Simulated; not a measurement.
# RhSe2, PBE: a self-consistent calculation at fixed positions

Program: an electronic-structure code (development build), plane waves with its own PAW datasets. The cell is a known structure type with other elements put in, then strained and with its atoms displaced. It was generated, and needn't be a real material.

## Input

Lengths are in Å, energies in eV and positions fractional. Keys for the starting density, mixing and convergence are left out.

```yaml
crystal:
  lattice:
    - [1.781546, 3.252571, 0.064668]
    - [-1.821632, 3.275715, 0.011029]
    - [0.076114, 0.062015, 5.295729]
  atoms:
    - { symbol: Rh, position: [0.987174, 0.977741, 0.006768] }
    - { symbol: Se, position: [0.264397, 0.363796, 0.263192] }
    - { symbol: Se, position: [0.664454, 0.687011, 0.681651] }
kpoints:
  mp_grid: { grid: [6, 6, 4], shift: [0.5, 0.5, 0.5] }
magnetization:
  spin_polarized: false
scf:
  occupations: { method: fermi_dirac }
  lower_state_search: "off"
hamiltonian:
  pseudopotentials: { kind: paw }
  xc: pbe
basis:
  ecutwfc: 420
```

## Result

- Free energy: -17341.5816 eV per cell, -5780.5272 eV per atom (its zero depends on the PAW datasets)
- Energy extrapolated to zero smearing: -17341.5453 eV per cell
- Valence electrons: 49
- k-points at the start of the run: 72
- Spin: not polarised

Electrons near each atom are the smooth valence density's integral over a sphere (radii in Å: Rh 1.40, Se 1.40). The spheres may overlap, only waves up to 11 Å⁻¹ are summed, and the values aren't ionic charges.

| Atom | Electrons |
|---|---|
| Rh 1 | 16.15 |
| Se 2 | 14.97 |
| Se 3 | 14.81 |

Long-wave Fourier components of the smooth valence density, as its integral over the cell times exp(-iG·r), in electrons:

| h k l | d, Å | Re | Im |
|---|---|---|---|
| 0 0 1 | 5.293 | 7.52 | -1.79 |
| 1 1 0 | 3.263 | -3.53 | 1.56 |
| 0 1 0 | 3.171 | -0.59 | 3.44 |
| 1 0 0 | 3.136 | 4.31 | -0.63 |
| 1 1 1 | 2.808 | 28.0 | 6.15 |
| 1 1 -1 | 2.749 | -2.15 | 3.89 |
| 1 0 1 | 2.743 | -5.96 | -6.28 |
| 0 1 -1 | 2.738 | 28.0 | -4.50 |
| 0 1 1 | 2.703 | -4.21 | 0.76 |
| 1 0 -1 | 2.655 | 29.3 | 2.18 |
| 0 0 2 | 2.647 | -6.80 | -6.76 |
| 1 1 2 | 2.080 | 9.72 | 2.10 |
| 1 0 2 | 2.061 | 16.9 | 6.30 |
| 0 1 -2 | 2.046 | 7.29 | 1.26 |

This state isn't known to be the ground state.
